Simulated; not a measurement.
# Ca2Ge2O8, PBE: a self-consistent calculation at fixed positions

Program: an electronic-structure code (development build), plane waves with its own PAW datasets. The cell is disordered. It was generated, and needn't be a real material.

## Input

Lengths are in Å, energies in eV and positions fractional. Keys for the starting density, mixing and convergence are left out.

```yaml
crystal:
  lattice:
    - [5.239477, -0.138275, -0.108844]
    - [0.426774, 6.4377, 0.243586]
    - [1.015339, 0.833911, 6.067636]
  atoms:
    - { symbol: Ca, position: [0.275213, 0.127281, 0.242346] }
    - { symbol: Ca, position: [0.162393, 0.774867, 0.768358] }
    - { symbol: Ge, position: [0.704498, 0.465323, 0.007681] }
    - { symbol: Ge, position: [0.634298, 0.083604, 0.766118] }
    - { symbol: O, position: [0.228086, 0.573047, 0.205203] }
    - { symbol: O, position: [0.802524, 0.055459, 0.113173] }
    - { symbol: O, position: [0.704571, 0.310257, 0.404487] }
    - { symbol: O, position: [0.156589, 0.337823, 0.738159] }
    - { symbol: O, position: [0.556954, 0.48223, 0.646854] }
    - { symbol: O, position: [0.806223, 0.923412, 0.446998] }
    - { symbol: O, position: [0.858358, 0.736306, 0.187269] }
    - { symbol: O, position: [0.523728, 0.733145, 0.39426] }
kpoints:
  mp_grid: { grid: [4, 3, 3], shift: [0.5, 0.5, 0.5] }
magnetization:
  spin_polarized: false
scf:
  occupations: { method: fermi_dirac }
  lower_state_search: "off"
hamiltonian:
  pseudopotentials: { kind: paw }
  xc: pbe
basis:
  ecutwfc: 420
```

## Result

- Free energy: -16740.4680 eV per cell, -1395.0390 eV per atom (its zero depends on the PAW datasets)
- Energy extrapolated to zero smearing: -16740.2757 eV per cell
- Valence electrons: 96
- k-points at the start of the run: 18
- Spin: not polarised

Electrons near each atom are the smooth valence density's integral over a sphere (radii in Å: Ca 1.40, Ge 1.40, O 0.95). The spheres may overlap, only waves up to 11 Å⁻¹ are summed, and the values aren't ionic charges.

| Atom | Electrons |
|---|---|
| Ca 1 | 8.20 |
| Ca 2 | 8.25 |
| Ge 3 | 12.29 |
| Ge 4 | 12.37 |
| O 5 | 5.26 |
| O 6 | 5.31 |
| O 7 | 5.27 |
| O 8 | 5.26 |
| O 9 | 5.22 |
| O 10 | 5.28 |
| O 11 | 5.20 |
| O 12 | 5.20 |

Long-wave Fourier components of the smooth valence density, as its integral over the cell times exp(-iG·r), in electrons:

| h k l | d, Å | Re | Im |
|---|---|---|---|
| 0 1 0 | 6.348 | -1.01 | -3.14 |
| 0 0 1 | 6.049 | 4.71 | -0.96 |
| 1 0 0 | 5.191 | -9.49 | 18.6 |
| 0 1 1 | 4.830 | -1.15 | -1.70 |
| 1 0 1 | 4.231 | 6.22 | -0.60 |
| 1 1 0 | 4.046 | 8.30 | 9.76 |
| 0 1 -1 | 4.035 | -11.6 | -3.98 |
| 1 -1 0 | 3.991 | -2.57 | -3.75 |
| 1 1 1 | 3.765 | -7.12 | 2.79 |
| 1 0 -1 | 3.700 | 4.13 | 8.73 |
| 1 -1 -1 | 3.344 | -2.61 | 2.42 |
| 1 -1 1 | 3.319 | -5.03 | -22.6 |
| 0 2 0 | 3.174 | 7.22 | -4.77 |
| 1 1 -1 | 3.067 | 7.92 | -6.78 |

This state isn't known to be the ground state.
